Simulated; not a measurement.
# Br2Ba2H2, a composed functional: a self-consistent calculation at fixed positions

Program: an electronic-structure code (development build), plane waves with its own PAW datasets. The cell is strained, with displaced atoms. It was generated, and needn't be a real material.

## Input

Lengths are in Å, energies in eV and positions fractional. Keys for the starting density, mixing and convergence are left out.

```yaml
crystal:
  lattice:
    - [4.459653, 0.005895, 0.000569]
    - [0.005895, 4.469627, -0.003399]
    - [0.000929, -0.005542, 7.301088]
  atoms:
    - { symbol: Br, position: [0.248085, 0.248504, 0.669303] }
    - { symbol: Br, position: [0.739426, 0.767767, 0.348817] }
    - { symbol: Ba, position: [0.277769, 0.222983, 0.188237] }
    - { symbol: Ba, position: [0.738734, 0.744069, 0.803282] }
    - { symbol: H, position: [0.744313, 0.23974, 0.009362] }
    - { symbol: H, position: [0.245537, 0.773638, 0.005506] }
kpoints:
  mp_grid: { grid: [2, 2, 2], shift: [0, 0, 0] }
magnetization:
  spin_polarized: false
scf:
  occupations: { method: fermi_dirac }
hamiltonian:
  pseudopotentials: { kind: paw }
  xc:
    exchange: pbe
    correlation: pbe
    exx: [{ coeff: 0.169, omega: 0.672 }, { coeff: 0.059 }]
basis:
  ecutwfc: 420
```

## Result

The hybrid ran on the mesh above. Its free energy and density were then corrected to a 4×4×3 mesh, by adding the change that a PBE run showed between the two meshes.

- Free energy: -17513.9718 eV per cell, -2918.9953 eV per atom (its zero depends on the PAW datasets)
- Valence electrons: 36
- k-points at the start of the run: 8
- Spin: not polarised

Electrons near each atom are the smooth valence density's integral over a sphere (radii in Å: Br 1.40, Ba 1.40, H 0.66). The spheres may overlap, only waves up to 11 Å⁻¹ are summed, and the values aren't ionic charges.

| Atom | Electrons |
|---|---|
| Br 1 | 6.14 |
| Br 2 | 6.14 |
| Ba 3 | 7.37 |
| Ba 4 | 7.35 |
| H 5 | 0.65 |
| H 6 | 0.66 |

Long-wave Fourier components of the smooth valence density, as the integral over the cell of the density times exp(-iG·r), in electrons:

| h k l | d, Å | Re | Im |
|---|---|---|---|
| 0 0 1 | 7.301 | 1.24 | 0.41 |
| 0 1 0 | 4.470 | 1.56 | 0.04 |
| 1 0 0 | 4.460 | -1.69 | 0.06 |
| 0 1 -1 | 3.815 | 2.37 | 0.68 |
| 0 1 1 | 3.809 | -2.03 | -1.91 |
| 1 0 1 | 3.806 | -2.42 | 0.11 |
| 1 0 -1 | 3.805 | 1.82 | -1.35 |
| 0 0 2 | 3.651 | -8.41 | -0.15 |
| 1 1 0 | 3.161 | -12.1 | -0.32 |
| 1 -1 0 | 3.153 | 11.8 | -0.67 |
| 1 1 -1 | 2.902 | 1.76 | 0.11 |
| 1 1 1 | 2.900 | 2.75 | -0.45 |
| 1 -1 1 | 2.896 | -2.99 | -0.27 |
| 1 -1 -1 | 2.893 | -1.59 | -1.27 |

This state isn't known to be the ground state.
